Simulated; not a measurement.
# InNHo3, PBE: a self-consistent calculation at fixed positions

Program: an electronic-structure code (development build), plane waves with its own PAW datasets. The cell is strained, with displaced atoms. It was generated, and needn't be a real material.

## Input

Lengths are in Å, energies in eV and positions fractional. Keys for the starting density, mixing and convergence are left out.

```yaml
crystal:
  lattice:
    - [4.790934, 0.117405, 0.04475]
    - [0.117405, 4.822987, -0.017773]
    - [0.04475, -0.017773, 4.749512]
  atoms:
    - { symbol: In, position: [0.000302, 0.972843, 0.974232] }
    - { symbol: "N", position: [0.527154, 0.49418, 0.495552] }
    - { symbol: Ho, position: [0.488567, 0.494632, 0.967591] }
    - { symbol: Ho, position: [0.987473, 0.524125, 0.51731] }
    - { symbol: Ho, position: [0.43915, 0.997218, 0.499593] }
kpoints:
  mp_grid: { grid: [4, 4, 4], shift: [0.0, 0.5, 0.5] }
magnetization:
  spin_polarized: false
scf:
  occupations: { method: fermi_dirac }
  lower_state_search: "off"
hamiltonian:
  pseudopotentials: { kind: paw }
  xc: pbe
basis:
  ecutwfc: 420
```

## Result

- Free energy: -39936.6510 eV per cell, -7987.3302 eV per atom (its zero depends on the PAW datasets)
- Energy extrapolated to zero smearing: -39935.6981 eV per cell
- Valence electrons: 81
- k-points at the start of the run: 32
- Spin: not polarised

Electrons near each atom are the smooth valence density's integral over a sphere (radii in Å: In 1.40, N 1.02, Ho 1.40). The spheres may overlap, only waves up to 11 Å⁻¹ are summed, and the values aren't ionic charges.

| Atom | Electrons |
|---|---|
| In 1 | 11.60 |
| N 2 | 4.86 |
| Ho 3 | 19.09 |
| Ho 4 | 19.12 |
| Ho 5 | 19.05 |

Long-wave Fourier components of the smooth valence density, as the integral over the cell of the density times exp(-iG·r), in electrons:

| h k l | d, Å | Re | Im |
|---|---|---|---|
| 0 1 0 | 4.819 | -11.3 | 3.94 |
| 1 0 0 | 4.786 | -9.97 | -5.56 |
| 0 0 1 | 4.749 | -11.7 | 6.87 |
| 1 1 0 | 3.482 | -1.43 | -2.24 |
| 1 0 1 | 3.404 | -3.08 | 2.72 |
| 0 1 -1 | 3.396 | -2.23 | 1.76 |
| 0 1 1 | 3.369 | -3.00 | -4.51 |
| 1 0 -1 | 3.339 | -3.31 | 2.47 |
| 1 -1 0 | 3.316 | -1.34 | -10.1 |
| 1 1 1 | 2.819 | 40.5 | 9.36 |
| 1 1 -1 | 2.797 | 41.5 | 4.76 |
| 1 -1 1 | 2.743 | 40.6 | 9.67 |
| 1 -1 -1 | 2.695 | 39.3 | 5.06 |
| 0 2 0 | 2.409 | 42.2 | -0.04 |

This state isn't known to be the ground state. Spin polarisation was switched off, and a magnetic state may lie much lower.
